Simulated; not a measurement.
# VF3K, a composed functional: a self-consistent calculation at fixed positions

Program: an electronic-structure code (development build), plane waves with its own PAW datasets. The cell is strained, with displaced atoms. It was generated, and needn't be a real material.

## Input

Lengths are in Å, energies in eV and positions fractional. Keys for the starting density, mixing and convergence are left out.

```yaml
crystal:
  lattice:
    - [4.213955, -0.004299, 0.027186]
    - [-0.004299, 4.311176, 0.04821]
    - [0.027186, 0.04821, 4.139845]
  atoms:
    - { symbol: V, position: [0.498702, 0.483826, 0.487723], spin: 2.0 }
    - { symbol: F, position: [0.51022, 0.501907, 0.056129] }
    - { symbol: F, position: [0.022974, 0.492949, 0.542723] }
    - { symbol: F, position: [0.450475, 0.053391, 0.524462] }
    - { symbol: K, position: [0.018421, 0.017025, 0.967059] }
kpoints:
  mp_grid: { grid: [4, 4, 4], shift: [0, 0, 0] }
magnetization:
  spin_polarized: true
scf:
  occupations: { method: fermi_dirac }
hamiltonian:
  pseudopotentials: { kind: paw }
  xc: { exchange: pbesol, correlation: pbesol, exx: { coeff: 0.129 } }
basis:
  ecutwfc: 420
```

## Result

- Free energy: -6817.9003 eV per cell, -1363.5801 eV per atom (its zero depends on the PAW datasets)
- Energy extrapolated to zero smearing: -6817.9002 eV per cell
- Valence electrons: 43
- k-points at the start of the run: 36
- Spin: collinear
- Total spin moment of the cell: about 3.0 μB

Electrons near each atom are the smooth valence density's integral over a sphere (radii in Å: V 1.40, F 0.96, K 1.40). The spheres may overlap, only waves up to 11 Å⁻¹ are summed, and the values aren't ionic charges. The spin moments are the program's own, from other spheres that don't overlap.

| Atom | Electrons | Spin moment, μB |
|---|---|---|
| V 1 | 12.81 | 1.94 |
| F 2 | 6.79 | 0.04 |
| F 3 | 6.73 | 0.02 |
| F 4 | 6.76 | 0.03 |
| K 5 | 7.83 | 0.00 |

Long-wave Fourier components of the smooth valence density, as its integral over the cell times exp(-iG·r), in electrons:

| h k l | d, Å | Re | Im |
|---|---|---|---|
| 0 1 0 | 4.310 | -10.3 | -4.03 |
| 1 0 0 | 4.214 | -9.70 | -3.27 |
| 0 0 1 | 4.139 | -10.1 | 1.02 |
| 0 1 1 | 3.020 | 8.66 | 5.40 |
| 1 -1 0 | 3.017 | 9.12 | -3.45 |
| 1 1 0 | 3.010 | 7.78 | 0.08 |
| 1 0 1 | 2.972 | 8.66 | 6.50 |
| 0 1 -1 | 2.952 | 7.72 | -0.48 |
| 1 0 -1 | 2.934 | 7.19 | -1.92 |
| 1 1 1 | 2.464 | 10.7 | -6.10 |
| 1 -1 -1 | 2.446 | 9.66 | 5.69 |
| 1 -1 1 | 2.430 | 9.72 | -0.84 |
| 1 1 -1 | 2.405 | 10.5 | 0.84 |
| 0 2 0 | 2.155 | 21.5 | -1.88 |

This state isn't known to be the ground state.
